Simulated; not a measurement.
# B2O6Li2Zn2, PBE: a self-consistent calculation at fixed positions

Program: an electronic-structure code (development build), plane waves with its own PAW datasets. The cell is a known structure type with other elements put in, then strained and with its atoms displaced. It was generated, and needn't be a real material.

## Input

Lengths are in Å, energies in eV and positions fractional. Keys for the starting density, mixing and convergence are left out.

```yaml
crystal:
  lattice:
    - [1.959062, 3.854022, 2.477101]
    - [5.939794, 0.016707, 0.041603]
    - [-0.06745, 0.187912, -5.026054]
  atoms:
    - { symbol: B, position: [0.223417, 0.688593, 0.929786] }
    - { symbol: B, position: [0.778569, 0.278153, 0.057875] }
    - { symbol: O, position: [0.368736, 0.801845, 0.860374] }
    - { symbol: O, position: [0.65805, 0.164028, 0.165573] }
    - { symbol: O, position: [0.266462, 0.710908, 0.222758] }
    - { symbol: O, position: [0.758436, 0.285053, 0.78059] }
    - { symbol: Li, position: [0.4259, 0.360876, 0.366794] }
    - { symbol: Li, position: [0.552603, 0.658318, 0.599587] }
    - { symbol: Zn, position: [0.137469, 0.208103, 0.722454] }
    - { symbol: Zn, position: [0.802878, 0.752105, 0.248329] }
    - { symbol: O, position: [0.044048, 0.285359, 0.24983] }
    - { symbol: O, position: [0.952941, 0.67514, 0.721726] }
kpoints:
  mp_grid: { grid: [5, 4, 4], shift: [0.5, 0.0, 0.5] }
magnetization:
  spin_polarized: false
scf:
  occupations: { method: fermi_dirac, width: 0.1052 }
  lower_state_search: "off"
hamiltonian:
  pseudopotentials: { kind: paw }
  xc: pbe
basis:
  ecutwfc: 420
```

## Result

- Free energy: -10769.9541 eV per cell, -897.4962 eV per atom (its zero depends on the PAW datasets)
- Energy extrapolated to zero smearing: -10769.9541 eV per cell
- Valence electrons: 72
- k-points at the start of the run: 40
- Spin: not polarised

Electrons near each atom are the smooth valence density's integral over a sphere (radii in Å: B 1.15, O 0.95, Li 1.40, Zn 1.40). The spheres may overlap, only waves up to 11 Å⁻¹ are summed, and the values aren't ionic charges.

| Atom | Electrons |
|---|---|
| B 1 | 5.96 |
| B 2 | 6.43 |
| O 3 | 5.94 |
| O 4 | 5.87 |
| O 5 | 5.87 |
| O 6 | 5.95 |
| Li 7 | 4.12 |
| Li 8 | 4.62 |
| Zn 9 | 11.20 |
| Zn 10 | 11.12 |
| O 11 | 5.98 |
| O 12 | 5.93 |

Long-wave Fourier components of the smooth valence density, as its integral over the cell times exp(-iG·r), in electrons:

| h k l | d, Å | Re | Im |
|---|---|---|---|
| 0 1 0 | 5.327 | -2.90 | 0.37 |
| 0 0 1 | 4.334 | 5.49 | -1.02 |
| 1 1 0 | 4.167 | -1.34 | -5.75 |
| 1 0 -1 | 4.142 | -11.9 | -2.61 |
| 1 0 0 | 3.938 | 9.18 | 2.14 |
| 1 1 -1 | 3.795 | -6.51 | -1.77 |
| 0 1 1 | 3.768 | 10.5 | 1.52 |
| 0 1 -1 | 3.064 | -4.24 | 0.62 |
| 1 -1 -1 | 2.916 | -14.0 | 2.58 |
| 1 2 0 | 2.873 | -9.35 | -5.24 |
| 0 2 0 | 2.664 | -36.3 | -6.90 |
| 1 -1 0 | 2.655 | -0.91 | 3.86 |
| 1 2 -1 | 2.573 | 1.36 | 4.13 |
| 1 1 1 | 2.563 | 17.3 | 2.36 |

This state isn't known to be the ground state.
